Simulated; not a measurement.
# Na2As4In2K4, r2SCAN: a self-consistent calculation at fixed positions

Program: an electronic-structure code (development build), plane waves with its own PAW datasets. The cell matches entry 8104488 of the Crystallography Open Database, at 1.013 times its volume per atom.

## Input

Lengths are in Å, energies in eV and positions fractional. Keys for the starting density, mixing and convergence are left out.

```yaml
crystal:
  lattice:
    - [0.0, 0.0, 6.81237]
    - [6.800318, 0.0, 0.0]
    - [3.400159, 7.677211, -3.406185]
  atoms:
    - { symbol: Na, position: [0.25, 0.0, 0.0] }
    - { symbol: Na, position: [0.75, 0.0, 0.0] }
    - { symbol: As, position: [0.60102, 0.61508, 0.20204] }
    - { symbol: As, position: [0.39898, 0.38492, 0.79796] }
    - { symbol: As, position: [0.89898, 0.81712, 0.79796] }
    - { symbol: As, position: [0.10102, 0.18288, 0.20204] }
    - { symbol: In, position: [0.75, 0.5, 0.0] }
    - { symbol: In, position: [0.25, 0.5, 0.0] }
    - { symbol: K, position: [0.8239, 0.41513, 0.6478] }
    - { symbol: K, position: [0.1761, 0.58487, 0.3522] }
    - { symbol: K, position: [0.6761, 0.06293, 0.3522] }
    - { symbol: K, position: [0.3239, 0.93707, 0.6478] }
kpoints:
  mp_grid: { grid: [3, 3, 3], shift: [0.0, 0.0, 0.5] }
magnetization:
  spin_polarized: false
scf:
  occupations: { method: gaussian, width: 0.0942 }
  lower_state_search: "off"
hamiltonian:
  pseudopotentials: { kind: paw }
  xc: r2scan
basis:
  ecutwfc: 500
```

## Result

- Free energy: -39836.9958 eV per cell, -3319.7497 eV per atom (its zero depends on the PAW datasets)
- Energy extrapolated to zero smearing: -39836.9958 eV per cell
- Valence electrons: 140
- k-points at the start of the run: 8
- Spin: not polarised

Electrons near each atom are the smooth valence density's integral over a sphere (radii in Å: Na 1.40, As 1.40, In 1.40, K 1.40). The spheres may overlap, only waves up to 11 Å⁻¹ are summed, and the values aren't ionic charges.

| Atom | Electrons |
|---|---|
| Na 1 | 8.32 |
| Na 2 | 8.32 |
| As 3 | 14.06 |
| As 4 | 14.06 |
| As 5 | 14.06 |
| As 6 | 14.06 |
| In 7 | 11.45 |
| In 8 | 11.45 |
| K 9 | 7.83 |
| K 10 | 7.83 |
| K 11 | 7.83 |
| K 12 | 7.83 |

Long-wave Fourier components of the smooth valence density, as its integral over the cell times exp(-iG·r), in electrons:

| h k l | d, Å | Re | Im |
|---|---|---|---|
| 0 0 1 | 7.677 | 38.1 | 0.00 |
| 0 1 0 | 6.218 | -14.4 | 0.00 |
| 0 1 1 | 6.218 | -14.4 | 0.00 |
| 0 1 2 | 4.089 | -2.01 | 0.00 |
| 0 1 -1 | 4.089 | -2.01 | 0.00 |
| 1 1 1 | 4.078 | -25.0 | 0.00 |
| 1 1 -1 | 4.078 | 25.0 | 0.00 |
| 1 -1 0 | 4.078 | 25.0 | 0.00 |
| 1 -1 -2 | 4.078 | -25.0 | 0.00 |
| 0 0 2 | 3.839 | -12.9 | 0.00 |
| 2 0 -1 | 3.406 | 35.8 | 0.00 |
| 0 2 1 | 3.400 | -31.3 | 0.00 |
| 2 0 0 | 3.114 | -29.4 | 0.00 |
| 2 0 -2 | 3.114 | -29.4 | 0.00 |

This state isn't known to be the ground state.
